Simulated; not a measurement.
# CuCrS2, r2SCAN: a self-consistent calculation at fixed positions

Program: an electronic-structure code (development build), plane waves with its own PAW datasets. The cell is strained, with displaced atoms. It was generated, and needn't be a real material.

## Input

Lengths are in Å, energies in eV and positions fractional. Keys for the starting density, mixing and convergence are left out.

```yaml
crystal:
  lattice:
    - [1.803968, 3.08431, 0.03494]
    - [-1.732106, 3.04282, 0.037417]
    - [-0.02838, -1.967731, 6.234006]
  atoms:
    - { symbol: Cu, position: [0.179582, 0.110209, 0.453397] }
    - { symbol: Cr, position: [0.033484, 0.933567, 0.962996] }
    - { symbol: S, position: [0.228289, 0.318947, 0.772668] }
    - { symbol: S, position: [0.688353, 0.757879, 0.195977] }
kpoints:
  mp_grid: { grid: [6, 6, 3], shift: [0.5, 0.5, 0.0] }
magnetization:
  spin_polarized: false
scf:
  occupations: { method: fermi_dirac }
  lower_state_search: "off"
hamiltonian:
  pseudopotentials: { kind: paw }
  xc: r2scan
basis:
  ecutwfc: 500
```

## Result

- Free energy: -11825.9006 eV per cell, -2956.4752 eV per atom (its zero depends on the PAW datasets)
- Energy extrapolated to zero smearing: -11825.8071 eV per cell
- Valence electrons: 45
- k-points at the start of the run: 54
- Spin: not polarised

Electrons near each atom are the smooth valence density's integral over a sphere (radii in Å: Cu 1.40, Cr 1.40, S 1.32). The spheres may overlap, only waves up to 11 Å⁻¹ are summed, and the values aren't ionic charges.

| Atom | Electrons |
|---|---|
| Cu 1 | 18.61 |
| Cr 2 | 13.57 |
| S 3 | 5.78 |
| S 4 | 5.40 |

Long-wave Fourier components of the smooth valence density, as the integral over the cell of the density times exp(-iG·r), in electrons:

| h k l | d, Å | Re | Im |
|---|---|---|---|
| 0 0 1 | 6.257 | -2.39 | -1.96 |
| 0 0 2 | 3.128 | 16.1 | 11.5 |
| 1 0 0 | 3.057 | 14.9 | -15.5 |
| 1 1 -1 | 3.011 | 17.3 | 12.2 |
| 0 1 0 | 2.999 | 18.7 | -5.23 |
| 1 1 0 | 2.932 | 0.64 | -12.1 |
| 1 0 -1 | 2.929 | 1.21 | 9.37 |
| 0 1 -1 | 2.873 | -3.53 | 15.3 |
| 1 0 1 | 2.595 | 2.76 | 11.5 |
| 0 1 1 | 2.562 | -2.47 | 9.89 |
| 1 1 -2 | 2.537 | 1.61 | -11.7 |
| 1 1 1 | 2.401 | 4.96 | 16.1 |
| 1 0 -2 | 2.375 | 3.16 | -17.8 |
| 0 1 -2 | 2.343 | 10.7 | -12.1 |

This state isn't known to be the ground state. Spin polarisation was switched off, and a magnetic state may lie much lower.
